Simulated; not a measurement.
# Ag4Gd4, LDA: a self-consistent calculation at fixed positions

Program: an electronic-structure code (development build), plane waves with its own PAW datasets. The cell is a known structure type with other elements put in, at an estimated volume. It was generated, and needn't be a real material.

## Input

Lengths are in Å, energies in eV and positions fractional. Keys for the starting density, mixing and convergence are left out.

```yaml
crystal:
  lattice:
    - [7.89662955, 0.0, 0.0]
    - [0.0, 4.85866461, 0.0]
    - [0.0, 0.0, 6.27464751]
  atoms:
    - { symbol: Ag, position: [0.041, 0.25, 0.603] }
    - { symbol: Ag, position: [0.459, 0.75, 0.103] }
    - { symbol: Ag, position: [0.541, 0.25, 0.897] }
    - { symbol: Ag, position: [0.959, 0.75, 0.397] }
    - { symbol: Gd, position: [0.167, 0.25, 0.147] }
    - { symbol: Gd, position: [0.333, 0.75, 0.647] }
    - { symbol: Gd, position: [0.667, 0.25, 0.353] }
    - { symbol: Gd, position: [0.833, 0.75, 0.853] }
kpoints:
  mp_grid: { grid: [3, 4, 3], shift: [0.0, 0.0, 0.5] }
magnetization:
  spin_polarized: false
scf:
  occupations: { method: cold, width: 0.1397 }
hamiltonian:
  pseudopotentials: { kind: paw }
  xc: lda
basis:
  ecutwfc: 420
```

## Result

- Free energy: -66311.9009 eV per cell, -8288.9876 eV per atom (its zero depends on the PAW datasets)
- Energy extrapolated to zero smearing: -66311.6080 eV per cell
- Valence electrons: 148
- k-points at the start of the run: 12
- Spin: not polarised

Electrons near each atom are the smooth valence density's integral over a sphere (radii in Å: Ag 1.40, Gd 1.40). The spheres may overlap, only waves up to 11 Å⁻¹ are summed, and the values aren't ionic charges.

| Atom | Electrons |
|---|---|
| Ag 1 | 18.08 |
| Ag 2 | 18.08 |
| Ag 3 | 18.08 |
| Ag 4 | 18.08 |
| Gd 5 | 15.74 |
| Gd 6 | 15.74 |
| Gd 7 | 15.74 |
| Gd 8 | 15.74 |

Long-wave Fourier components of the smooth valence density, as the integral over the cell of the density times exp(-iG·r), in electrons:

| h k l | d, Å | Re | Im |
|---|---|---|---|
| 1 0 1 | 4.913 | -32.9 | 0.00 |
| 1 0 -1 | 4.913 | -32.9 | 0.00 |
| 2 0 0 | 3.948 | 26.0 | 0.00 |
| 0 1 1 | 3.842 | -4.61 | 0.00 |
| 0 1 -1 | 3.842 | 4.61 | 0.00 |
| 1 1 1 | 3.454 | -13.2 | 0.00 |
| 1 1 -1 | 3.454 | -13.2 | 0.00 |
| 1 -1 1 | 3.454 | 13.2 | 0.00 |
| 1 -1 -1 | 3.454 | 13.2 | 0.00 |
| 2 0 1 | 3.342 | -15.5 | 0.00 |
| 2 0 -1 | 3.342 | 15.5 | 0.00 |
| 0 0 2 | 3.137 | 2.14 | 0.00 |
| 2 1 0 | 3.064 | -62.3 | 0.00 |
| 2 -1 0 | 3.064 | 62.3 | 0.00 |

This state isn't known to be the ground state. Spin polarisation was switched off, and a magnetic state may lie much lower.
